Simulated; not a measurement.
# Br4Cu4Se4Hg4, PBE: a self-consistent calculation at fixed positions

Program: an electronic-structure code (development build), plane waves with its own PAW datasets. The cell is a slab in vacuum. It was generated, and needn't be a real material.

## Input

Lengths are in Å, energies in eV and positions fractional. Keys for the starting density, mixing and convergence are left out.

```yaml
crystal:
  lattice:
    - [9.259355, 0.0, 0.0]
    - [-0.030112, 10.201544, 0.0]
    - [0.0, 0.0, 12.675729]
  atoms:
    - { symbol: Br, position: [0.475729, 0.235856, 0.257823] }
    - { symbol: Br, position: [0.554861, 0.76912, 0.289542] }
    - { symbol: Cu, position: [0.233771, 0.094664, 0.246798] }
    - { symbol: Cu, position: [0.230873, 0.392923, 0.248046] }
    - { symbol: Cu, position: [0.800185, 0.615518, 0.252808] }
    - { symbol: Cu, position: [0.790444, 0.88137, 0.262099] }
    - { symbol: Br, position: [0.035202, 0.249853, 0.268599] }
    - { symbol: Br, position: [0.000103, 0.745516, 0.230401] }
    - { symbol: Se, position: [0.755998, 0.015574, 0.073047] }
    - { symbol: Se, position: [0.748841, 0.472155, 0.093355] }
    - { symbol: Se, position: [0.225646, 0.478686, 0.108523] }
    - { symbol: Se, position: [0.272458, 0.964872, 0.071777] }
    - { symbol: Hg, position: [0.811838, 0.215252, 0.089248] }
    - { symbol: Hg, position: [0.203623, 0.769586, 0.089926] }
    - { symbol: Hg, position: [0.527971, 0.998289, 0.071367] }
    - { symbol: Hg, position: [0.531025, 0.453032, 0.075255] }
kpoints:
  mp_grid: { grid: [2, 2, 1], shift: [0.5, 0.0, 0.0] }
magnetization:
  spin_polarized: false
scf:
  occupations: { method: fermi_dirac }
  lower_state_search: "off"
hamiltonian:
  pseudopotentials: { kind: paw }
  xc: pbe
basis:
  ecutwfc: 420
```

## Result

- Free energy: -114757.3392 eV per cell, -7172.3337 eV per atom (its zero depends on the PAW datasets)
- Energy extrapolated to zero smearing: -114757.3379 eV per cell
- Valence electrons: 248
- k-points at the start of the run: 2
- Spin: not polarised

Electrons near each atom are the smooth valence density's integral over a sphere (radii in Å: Br 1.40, Cu 1.40, Se 1.40, Hg 1.40). The spheres may overlap, only waves up to 11 Å⁻¹ are summed, and the values aren't ionic charges.

| Atom | Electrons |
|---|---|
| Br 1 | 6.03 |
| Br 2 | 6.02 |
| Cu 3 | 18.18 |
| Cu 4 | 18.90 |
| Cu 5 | 18.29 |
| Cu 6 | 18.23 |
| Br 7 | 6.12 |
| Br 8 | 6.20 |
| Se 9 | 15.95 |
| Se 10 | 15.67 |
| Se 11 | 15.28 |
| Se 12 | 15.62 |
| Hg 13 | 18.83 |
| Hg 14 | 18.86 |
| Hg 15 | 18.94 |
| Hg 16 | 18.92 |

Long-wave Fourier components of the smooth valence density, as the integral over the cell of the density times exp(-iG·r), in electrons:

| h k l | d, Å | Re | Im |
|---|---|---|---|
| 0 0 1 | 12.676 | 117 | -171 |
| 0 1 0 | 10.201 | 8.87 | -5.01 |
| 1 0 0 | 9.259 | -9.31 | 5.07 |
| 0 1 1 | 7.947 | 6.42 | -8.05 |
| 0 1 -1 | 7.947 | 9.36 | -7.33 |
| 1 0 1 | 7.477 | -19.9 | -1.50 |
| 1 0 -1 | 7.477 | -20.2 | 9.48 |
| 1 -1 0 | 6.866 | 4.00 | -6.37 |
| 1 1 0 | 6.846 | -13.4 | 8.40 |
| 0 0 2 | 6.338 | -29.6 | -105 |
| 1 -1 1 | 6.037 | -40.9 | -28.9 |
| 1 -1 -1 | 6.037 | -31.6 | 19.5 |
| 1 1 1 | 6.024 | 39.3 | 34.5 |
| 1 1 -1 | 6.024 | 25.0 | -26.3 |

This state isn't known to be the ground state.
